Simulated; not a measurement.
# Pd2F4, PBE +U with spin-orbit coupling: a self-consistent calculation at fixed positions

Program: an electronic-structure code (development build), plane waves with its own PAW datasets. The cell is a known structure type with other elements put in, at an estimated volume. It was generated, and needn't be a real material.

## Input

Lengths are in Å, energies in eV and positions fractional. Keys for the starting density, mixing and convergence are left out.

```yaml
crystal:
  lattice:
    - [5.17420131, 0.0, 0.0]
    - [0.0, 5.17420131, 0.0]
    - [0.0, 0.0, 3.40126991]
  atoms:
    - { symbol: Pd, position: [0.0, 0.0, 0.0] }
    - { symbol: Pd, position: [0.5, 0.5, 0.5] }
    - { symbol: F, position: [0.304, 0.304, 0.0] }
    - { symbol: F, position: [0.696, 0.696, 0.0] }
    - { symbol: F, position: [0.804, 0.196, 0.5] }
    - { symbol: F, position: [0.196, 0.804, 0.5] }
kpoints:
  mp_grid: { grid: [4, 4, 5], shift: [0.5, 0.5, 0.0] }
magnetization:
  noncollinear: true
  spin_orbit: true
scf:
  occupations: { method: fermi_dirac }
hamiltonian:
  pseudopotentials: { kind: paw_fr }
  xc: pbe
  hubbard:
    projectors: all-electron-ortho-atomic
    sites: [{ species: Pd, l: d, u_eff: 2.65 }]
basis:
  ecutwfc: 420
```

## Result

- Free energy: -17176.1189 eV per cell, -2862.6865 eV per atom (its zero depends on the PAW datasets)
- Energy extrapolated to zero smearing: -17176.0759 eV per cell
- Valence electrons: 64
- k-points at the start of the run: 9
- Spin: spinor wavefunctions, with every site's spin moment under 0.01 μB

Electrons near each atom are the smooth valence density's integral over a sphere (radii in Å: Pd 1.40, F 0.96). The spheres may overlap, only waves up to 11 Å⁻¹ are summed, and the values aren't ionic charges.

| Atom | Electrons |
|---|---|
| Pd 1 | 16.85 |
| Pd 2 | 16.85 |
| F 3 | 6.62 |
| F 4 | 6.62 |
| F 5 | 6.62 |
| F 6 | 6.62 |

Eigenvalues of the Hubbard occupation matrices (spin and orbital together):

- Pd 1 4d: 0.41 0.41 0.89 0.89 0.99 0.99 0.99 0.99 0.99 0.99
- Pd 2 4d: 0.41 0.41 0.89 0.89 0.99 0.99 0.99 0.99 0.99 0.99

Long-wave Fourier components of the smooth valence density, as its integral over the cell times exp(-iG·r), in electrons:

| h k l | d, Å | Re | Im |
|---|---|---|---|
| 1 1 0 | 3.659 | 28.7 | 0.00 |
| 1 -1 0 | 3.659 | 28.7 | 0.00 |
| 0 1 1 | 2.842 | 15.1 | 0.00 |
| 0 1 -1 | 2.842 | 15.1 | 0.00 |
| 1 0 1 | 2.842 | 15.1 | 0.00 |
| 1 0 -1 | 2.842 | 15.1 | 0.00 |
| 0 2 0 | 2.587 | 4.93 | 0.00 |
| 2 0 0 | 2.587 | 4.93 | 0.00 |
| 1 1 1 | 2.491 | -17.1 | 0.00 |
| 1 1 -1 | 2.491 | -17.1 | 0.00 |
| 1 -1 1 | 2.491 | 17.1 | 0.00 |
| 1 -1 -1 | 2.491 | 17.1 | 0.00 |
| 1 2 0 | 2.314 | 10.8 | 0.00 |
| 1 -2 0 | 2.314 | -10.8 | 0.00 |

A later search on this cell and these settings reached a state 229 meV per atom lower, so the state above isn't the ground state.
